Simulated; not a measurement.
# PtOH, a composed functional: a self-consistent calculation at fixed positions

Program: an electronic-structure code (development build), plane waves with its own PAW datasets. The system is an isolated atom, molecule or cluster in a periodic box.

## Input

Lengths are in Å, energies in eV and positions fractional. Keys for the starting density, mixing and convergence are left out.

```yaml
crystal:
  lattice:
    - [11.579278, 0.0, 0.0]
    - [0.0, 14.424606, 0.0]
    - [0.0, 0.0, 13.095422]
  atoms:
    - { symbol: Pt, position: [0.4996633, 0.510146681, 0.501076603] }
    - { symbol: O, position: [0.509794453, 0.606490048, 0.433451183] }
    - { symbol: H, position: [0.490205547, 0.393509952, 0.566548817] }
kpoints:
  mp_grid: { grid: [1, 1, 1], shift: [0, 0, 0] }
magnetization:
  spin_polarized: true
scf:
  occupations: { method: gaussian, width: 0.0826 }
hamiltonian:
  pseudopotentials: { kind: paw }
  xc: { preset: r2scan0, exx: 0.323 }
basis:
  ecutwfc: 500
```

## Result

- Free energy: -13109.1158 eV per cell, -4369.7053 eV per atom (its zero depends on the PAW datasets)
- Valence electrons: 25
- k-points at the start of the run: 1
- Spin: collinear
- Total spin moment of the cell: about 3.0 μB

Electrons near each atom are the smooth valence density's integral over a sphere (radii in Å: Pt 1.40, O 0.95, H 0.66). The spheres may overlap, only waves up to 11 Å⁻¹ are summed, and the values aren't ionic charges. The spin moments are the program's own, from other spheres that don't overlap.

| Atom | Electrons | Spin moment, μB |
|---|---|---|
| Pt 1 | 17.36 | 0.73 |
| O 2 | 5.72 | 0.93 |
| H 3 | 0.59 | 0.02 |

Long-wave Fourier components of the smooth valence density, as its integral over the cell times exp(-iG·r), in electrons:

| h k l | d, Å | Re | Im |
|---|---|---|---|
| 0 1 0 | 14.425 | -22.9 | 4.10 |
| 0 0 1 | 13.095 | -23.7 | -1.86 |
| 1 0 0 | 11.579 | -24.1 | 0.26 |
| 0 1 1 | 9.696 | 23.5 | -2.36 |
| 0 1 -1 | 9.696 | 20.0 | -5.16 |
| 1 1 0 | 9.030 | 21.8 | -4.20 |
| 1 -1 0 | 9.030 | 22.3 | 3.81 |
| 1 0 1 | 8.675 | 23.1 | 1.59 |
| 1 0 -1 | 8.675 | 22.7 | -2.06 |
| 1 1 1 | 7.434 | -22.7 | 2.54 |
| 1 1 -1 | 7.434 | -18.9 | 5.14 |
| 1 -1 1 | 7.434 | -19.7 | -4.95 |
| 1 -1 -1 | 7.434 | -22.9 | -2.05 |
| 0 2 0 | 7.212 | 17.5 | -6.54 |

This state isn't known to be the ground state.
